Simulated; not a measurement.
# Cr4Sm4, PBE: a self-consistent calculation at fixed positions

Program: an electronic-structure code (development build), plane waves with its own PAW datasets. The cell is a known structure type with other elements put in, at an estimated volume. It was generated, and needn't be a real material.

## Input

Lengths are in Å, energies in eV and positions fractional. Keys for the starting density, mixing and convergence are left out.

```yaml
crystal:
  lattice:
    - [7.67929013, 0.0, 0.0]
    - [-1.91982253, 3.32523304, 0.0]
    - [0.0, 0.0, 6.27329581]
  atoms:
    - { symbol: Cr, position: [0.0, 0.0, 0.0], spin: 3.0 }
    - { symbol: Cr, position: [0.5, 0.0, 0.0], spin: -3.0 }
    - { symbol: Cr, position: [0.0, 0.0, 0.5], spin: 3.0 }
    - { symbol: Cr, position: [0.5, 0.0, 0.5], spin: -3.0 }
    - { symbol: Sm, position: [0.166665, 0.66667, 0.25], spin: 5.0 }
    - { symbol: Sm, position: [0.666665, 0.66667, 0.25], spin: -5.0 }
    - { symbol: Sm, position: [0.33333, 0.33333, 0.75], spin: 5.0 }
    - { symbol: Sm, position: [0.83333, 0.33333, 0.75], spin: -5.0 }
kpoints:
  mp_grid: { grid: [3, 5, 3], shift: [0.5, 0.5, 0.0] }
magnetization:
  spin_polarized: true
scf:
  occupations: { method: fermi_dirac, width: 0.0343 }
hamiltonian:
  pseudopotentials: { kind: paw }
  xc: pbe
basis:
  ecutwfc: 420
```

## Result

- Free energy: -46479.9783 eV per cell, -5809.9973 eV per atom (its zero depends on the PAW datasets)
- Energy extrapolated to zero smearing: -46479.9193 eV per cell
- Valence electrons: 120
- k-points at the start of the run: 16
- Spin: collinear
- Total spin moment of the cell: about -9.3 μB

Electrons near each atom are the smooth valence density's integral over a sphere (radii in Å: Cr 1.40, Sm 1.40). The spheres may overlap, only waves up to 11 Å⁻¹ are summed, and the values aren't ionic charges. The spin moments are the program's own, from other spheres that don't overlap.

| Atom | Electrons | Spin moment, μB |
|---|---|---|
| Cr 1 | 13.49 | 2.92 |
| Cr 2 | 13.49 | 2.92 |
| Cr 3 | 13.49 | 2.92 |
| Cr 4 | 13.49 | 2.92 |
| Sm 5 | 14.09 | -5.23 |
| Sm 6 | 14.09 | -5.23 |
| Sm 7 | 14.09 | -5.23 |
| Sm 8 | 14.09 | -5.23 |

Long-wave Fourier components of the smooth valence density, as its integral over the cell times exp(-iG·r), in electrons:

| h k l | d, Å | Re | Im |
|---|---|---|---|
| 0 1 0 | 3.325 | 21.0 | 0.00 |
| 2 -1 0 | 3.325 | 21.0 | 0.00 |
| 2 0 0 | 3.325 | 21.1 | 0.00 |
| 0 0 2 | 3.137 | 2.45 | 0.00 |
| 0 1 1 | 2.938 | 29.5 | 0.00 |
| 0 1 -1 | 2.938 | -29.5 | 0.00 |
| 2 -1 1 | 2.938 | 29.5 | 0.00 |
| 2 -1 -1 | 2.938 | -29.5 | 0.00 |
| 2 0 1 | 2.938 | -29.5 | 0.00 |
| 2 0 -1 | 2.938 | 29.5 | 0.00 |
| 0 1 2 | 2.282 | 42.9 | 0.00 |
| 0 1 -2 | 2.282 | 42.9 | 0.00 |
| 2 -1 2 | 2.282 | 42.9 | 0.00 |
| 2 -1 -2 | 2.282 | 42.9 | 0.00 |

This state isn't known to be the ground state. An open f shell has many self-consistent states, and a run often ends in a higher one.
